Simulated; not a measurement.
# Ti2Na2S4, r2SCAN: a self-consistent calculation at fixed positions

Program: an electronic-structure code (development build), plane waves with its own PAW datasets. The cell is strained, with displaced atoms. It was generated, and needn't be a real material.

## Input

Lengths are in Å, energies in eV and positions fractional. Keys for the starting density, mixing and convergence are left out.

```yaml
crystal:
  lattice:
    - [5.107406, 2.945684, -0.023455]
    - [-1.71298, 2.963891, 0.022866]
    - [-1.753524, 1.016764, 6.778034]
  atoms:
    - { symbol: Ti, position: [0.989635, 0.966383, 0.022183] }
    - { symbol: Ti, position: [0.495875, 0.531474, 0.979282] }
    - { symbol: Na, position: [0.256791, 0.262834, 0.480938] }
    - { symbol: Na, position: [0.73679, 0.734417, 0.481729] }
    - { symbol: S, position: [0.135463, 0.591128, 0.806718] }
    - { symbol: S, position: [0.623336, 0.09257, 0.832777] }
    - { symbol: S, position: [0.343297, 0.912476, 0.232352] }
    - { symbol: S, position: [0.853298, 0.444681, 0.159557] }
kpoints:
  mp_grid: { grid: [3, 5, 3], shift: [0.0, 0.0, 0.0] }
magnetization:
  spin_polarized: true
scf:
  occupations: { method: gaussian, width: 0.231 }
hamiltonian:
  pseudopotentials: { kind: paw }
  xc: r2scan
basis:
  ecutwfc: 500
```

## Result

- Free energy: -11618.6058 eV per cell, -1452.3257 eV per atom (its zero depends on the PAW datasets)
- Energy extrapolated to zero smearing: -11618.5514 eV per cell
- Valence electrons: 66
- k-points at the start of the run: 23
- Spin: collinear
- Total spin moment of the cell: about 1.4 μB

Electrons near each atom are the smooth valence density's integral over a sphere (radii in Å: Ti 1.40, Na 1.40, S 1.32). The spheres may overlap, only waves up to 11 Å⁻¹ are summed, and the values aren't ionic charges. The spin moments are the program's own, from other spheres that don't overlap.

| Atom | Electrons | Spin moment, μB |
|---|---|---|
| Ti 1 | 11.66 | 0.37 |
| Ti 2 | 11.60 | 0.49 |
| Na 3 | 8.42 | 0.00 |
| Na 4 | 8.27 | 0.01 |
| S 5 | 5.55 | 0.00 |
| S 6 | 5.81 | 0.00 |
| S 7 | 5.53 | 0.00 |
| S 8 | 5.91 | 0.00 |

Long-wave Fourier components of the smooth valence density, as the integral over the cell of the density times exp(-iG·r), in electrons:

| h k l | d, Å | Re | Im |
|---|---|---|---|
| 0 0 1 | 6.762 | 12.4 | -2.21 |
| 1 0 0 | 5.828 | -1.07 | -0.17 |
| 1 0 -1 | 4.788 | 1.77 | 4.55 |
| 1 0 1 | 4.117 | 1.29 | 0.01 |
| 0 0 2 | 3.381 | 20.1 | 4.41 |
| 0 1 1 | 3.329 | 0.91 | 0.21 |
| 0 1 0 | 3.308 | -1.56 | 3.82 |
| 1 0 -2 | 3.138 | -1.99 | 8.38 |
| 1 -1 -1 | 2.937 | 1.05 | 1.99 |
| 1 1 0 | 2.925 | -0.89 | 0.39 |
| 2 0 0 | 2.914 | -0.79 | 0.52 |
| 1 1 1 | 2.847 | 17.1 | 3.01 |
| 2 0 -1 | 2.837 | 17.4 | -1.49 |
| 1 -1 0 | 2.831 | 17.7 | -0.55 |

This state isn't known to be the ground state.
